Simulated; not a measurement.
# Ge4Ag2Ir2, a composed functional: a self-consistent calculation at fixed positions

Program: an electronic-structure code (development build), plane waves with its own PAW datasets. The cell is a known structure type with other elements put in, then strained and with its atoms displaced. It was generated, and needn't be a real material.

## Input

Lengths are in Å, energies in eV and positions fractional. Keys for the starting density, mixing and convergence are left out.

```yaml
crystal:
  lattice:
    - [3.565558, -0.031386, -0.066511]
    - [-0.031386, 3.790712, 0.069917]
    - [-0.163408, 0.171776, 9.080407]
  atoms:
    - { symbol: Ge, position: [0.741243, 0.238399, 0.999443] }
    - { symbol: Ge, position: [0.25335, 0.752057, 0.002522] }
    - { symbol: Ag, position: [0.758936, 0.258053, 0.498737] }
    - { symbol: Ag, position: [0.25898, 0.747008, 0.496861] }
    - { symbol: Ge, position: [0.255351, 0.244156, 0.671493] }
    - { symbol: Ge, position: [0.761597, 0.760968, 0.322401] }
    - { symbol: Ir, position: [0.247345, 0.271782, 0.241149] }
    - { symbol: Ir, position: [0.746651, 0.741976, 0.759916] }
kpoints:
  mp_grid: { grid: [5, 5, 2], shift: [0.5, 0.0, 0.0] }
magnetization:
  spin_polarized: false
scf:
  occupations: { method: gaussian, width: 0.0627 }
  lower_state_search: "off"
hamiltonian:
  pseudopotentials: { kind: paw }
  xc:
    exchange: { pbe: { weight: 1.0, kappa: 1.093, mu: 0.1064 } }
    correlation: lda
basis:
  ecutwfc: 420
```

## Result

- Free energy: -55895.7324 eV per cell, -6986.9666 eV per atom (its zero depends on the PAW datasets)
- Energy extrapolated to zero smearing: -55895.7266 eV per cell
- Valence electrons: 128
- k-points at the start of the run: 26
- Spin: not polarised

Electrons near each atom are the smooth valence density's integral over a sphere (radii in Å: Ge 1.40, Ag 1.40, Ir 1.40). The spheres may overlap, only waves up to 11 Å⁻¹ are summed, and the values aren't ionic charges.

| Atom | Electrons |
|---|---|
| Ge 1 | 13.03 |
| Ge 2 | 13.05 |
| Ag 3 | 18.77 |
| Ag 4 | 18.76 |
| Ge 5 | 13.41 |
| Ge 6 | 13.42 |
| Ir 7 | 15.93 |
| Ir 8 | 15.89 |

Long-wave Fourier components of the smooth valence density, as its integral over the cell times exp(-iG·r), in electrons:

| h k l | d, Å | Re | Im |
|---|---|---|---|
| 0 0 1 | 9.071 | -19.7 | -0.90 |
| 0 0 2 | 4.536 | 14.4 | 0.23 |
| 0 1 0 | 3.788 | -1.19 | 0.12 |
| 1 0 0 | 3.563 | -0.44 | -0.04 |
| 0 1 1 | 3.542 | -2.55 | 1.16 |
| 0 1 -1 | 3.451 | 4.89 | -0.23 |
| 1 0 -1 | 3.358 | 3.27 | 1.81 |
| 1 0 1 | 3.277 | -4.97 | -0.96 |
| 0 0 3 | 3.024 | 9.74 | -0.27 |
| 0 1 2 | 2.962 | -16.6 | -0.32 |
| 0 1 -2 | 2.856 | 18.6 | -0.91 |
| 1 0 -2 | 2.853 | 16.6 | -1.30 |
| 1 0 2 | 2.754 | -18.0 | 0.18 |
| 1 -1 0 | 2.617 | -5.55 | 1.56 |

This state isn't known to be the ground state.
